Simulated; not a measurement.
# YSi2Os2, r2SCAN: a self-consistent calculation at fixed positions

Program: an electronic-structure code (development build), plane waves with its own PAW datasets. The cell is a known structure type with other elements put in, at an estimated volume. It was generated, and needn't be a real material.

## Input

Lengths are in Å, energies in eV and positions fractional. Keys for the starting density, mixing and convergence are left out.

```yaml
crystal:
  lattice:
    - [0.0, 4.0575494, 0.0]
    - [4.0575494, 0.0, 0.0]
    - [2.0287742, 2.0287742, -4.99266779]
  atoms:
    - { symbol: "Y", position: [0.0, 0.0, 0.0] }
    - { symbol: Si, position: [0.375, 0.375, 0.25] }
    - { symbol: Si, position: [0.625, 0.625, 0.75] }
    - { symbol: Os, position: [0.75, 0.25, 0.5] }
    - { symbol: Os, position: [0.25, 0.75, 0.5] }
kpoints:
  mp_grid: { grid: [5, 5, 4], shift: [0.5, 0.5, 0.5] }
magnetization:
  spin_polarized: false
scf:
  occupations: { method: cold, width: 0.0805 }
  lower_state_search: "off"
hamiltonian:
  pseudopotentials: { kind: paw }
  xc: r2scan
basis:
  ecutwfc: 500
```

## Result

- Free energy: -27936.9725 eV per cell, -5587.3945 eV per atom (its zero depends on the PAW datasets)
- Energy extrapolated to zero smearing: -27936.9725 eV per cell
- Valence electrons: 51
- k-points at the start of the run: 30
- Spin: not polarised

Electrons near each atom are the smooth valence density's integral over a sphere (radii in Å: Y 1.40, Si 1.40, Os 1.40). The spheres may overlap, only waves up to 11 Å⁻¹ are summed, and the values aren't ionic charges.

| Atom | Electrons |
|---|---|
| Y 1 | 8.85 |
| Si 2 | 4.18 |
| Si 3 | 4.18 |
| Os 4 | 15.23 |
| Os 5 | 15.23 |

Long-wave Fourier components of the smooth valence density, as its integral over the cell times exp(-iG·r), in electrons:

| h k l | d, Å | Re | Im |
|---|---|---|---|
| 0 0 1 | 4.993 | -17.9 | 0.00 |
| 0 1 0 | 3.759 | 4.03 | 0.00 |
| 1 0 0 | 3.759 | 4.03 | 0.00 |
| 0 1 1 | 3.759 | 4.03 | 0.00 |
| 1 0 1 | 3.759 | 4.03 | 0.00 |
| 1 1 1 | 2.869 | -10.6 | 0.00 |
| 1 -1 0 | 2.869 | -10.6 | 0.00 |
| 0 1 2 | 2.573 | 5.21 | 0.00 |
| 0 1 -1 | 2.573 | 5.21 | 0.00 |
| 1 0 2 | 2.573 | 5.21 | 0.00 |
| 1 0 -1 | 2.573 | 5.21 | 0.00 |
| 0 0 2 | 2.496 | 17.4 | 0.00 |
| 1 1 0 | 2.488 | 18.6 | 0.00 |
| 1 1 2 | 2.488 | 18.6 | 0.00 |

This state isn't known to be the ground state.
